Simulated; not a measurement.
# TeBrPb3Cu3, ωPBEh: a self-consistent calculation at fixed positions

Program: an electronic-structure code (development build), plane waves with its own PAW datasets. The cell is a known structure type with other elements put in, at an estimated volume. It was generated, and needn't be a real material.

## Input

Lengths are in Å, energies in eV and positions fractional. Keys for the starting density, mixing and convergence are left out.

```yaml
crystal:
  lattice:
    - [3.933666, 2.271105, 3.70548]
    - [-3.933666, 2.271105, 3.70548]
    - [0.0, -4.542211, 3.70548]
  atoms:
    - { symbol: Te, position: [0.25, 0.25, 0.25] }
    - { symbol: Br, position: [0.5705, 0.5705, 0.5705] }
    - { symbol: Pb, position: [0.97437, 0.46562, 0.97437] }
    - { symbol: Pb, position: [0.97437, 0.97437, 0.46562] }
    - { symbol: Pb, position: [0.46562, 0.97437, 0.97437] }
    - { symbol: Cu, position: [0.76984, 0.19811, 0.76984] }
    - { symbol: Cu, position: [0.76984, 0.76984, 0.19811] }
    - { symbol: Cu, position: [0.19811, 0.76984, 0.76984] }
kpoints:
  mp_grid: { grid: [2, 2, 2], shift: [0, 0, 0] }
magnetization:
  spin_polarized: false
scf:
  occupations: { method: fermi_dirac, width: 0.034 }
hamiltonian:
  pseudopotentials: { kind: paw }
  xc: wpbeh
total_charge: -1
basis:
  ecutwfc: 420
```

## Result

The hybrid ran on the mesh above. Its free energy and density were then corrected to a 3×3×3 mesh, by adding the change that a PBE run showed between the two meshes.

- Free energy: -65317.7711 eV per cell, -8164.7214 eV per atom (its zero depends on the PAW datasets)
- Valence electrons: 123
- k-points at the start of the run: 4
- Spin: not polarised

Electrons near each atom are the smooth valence density's integral over a sphere (radii in Å: Te 1.40, Br 1.40, Pb 1.40, Cu 1.40). The spheres may overlap, only waves up to 11 Å⁻¹ are summed, and the values aren't ionic charges.

| Atom | Electrons |
|---|---|
| Te 1 | 14.52 |
| Br 2 | 6.21 |
| Pb 3 | 12.39 |
| Pb 4 | 12.39 |
| Pb 5 | 12.39 |
| Cu 6 | 18.73 |
| Cu 7 | 18.73 |
| Cu 8 | 18.73 |

Long-wave Fourier components of the smooth valence density, as its integral over the cell times exp(-iG·r), in electrons:

| h k l | d, Å | Re | Im |
|---|---|---|---|
| 0 0 1 | 5.809 | 16.5 | 8.29 |
| 0 1 0 | 5.809 | 16.5 | 8.29 |
| 1 0 0 | 5.809 | 16.5 | 8.29 |
| 0 1 1 | 4.307 | -1.80 | 3.06 |
| 1 0 1 | 4.307 | -1.80 | 3.06 |
| 1 1 0 | 4.307 | -1.80 | 3.06 |
| 1 -1 0 | 3.934 | -6.68 | 0.00 |
| 0 1 -1 | 3.934 | -6.68 | 0.00 |
| 1 0 -1 | 3.934 | -6.68 | 0.00 |
| 1 1 1 | 3.705 | -27.8 | 48.2 |
| 1 1 -1 | 3.257 | -25.4 | -54.4 |
| 1 -1 1 | 3.257 | -25.4 | -54.4 |
| 1 -1 -1 | 3.257 | -25.4 | 54.4 |
| 0 0 2 | 2.905 | -26.5 | 3.82 |

This state isn't known to be the ground state.
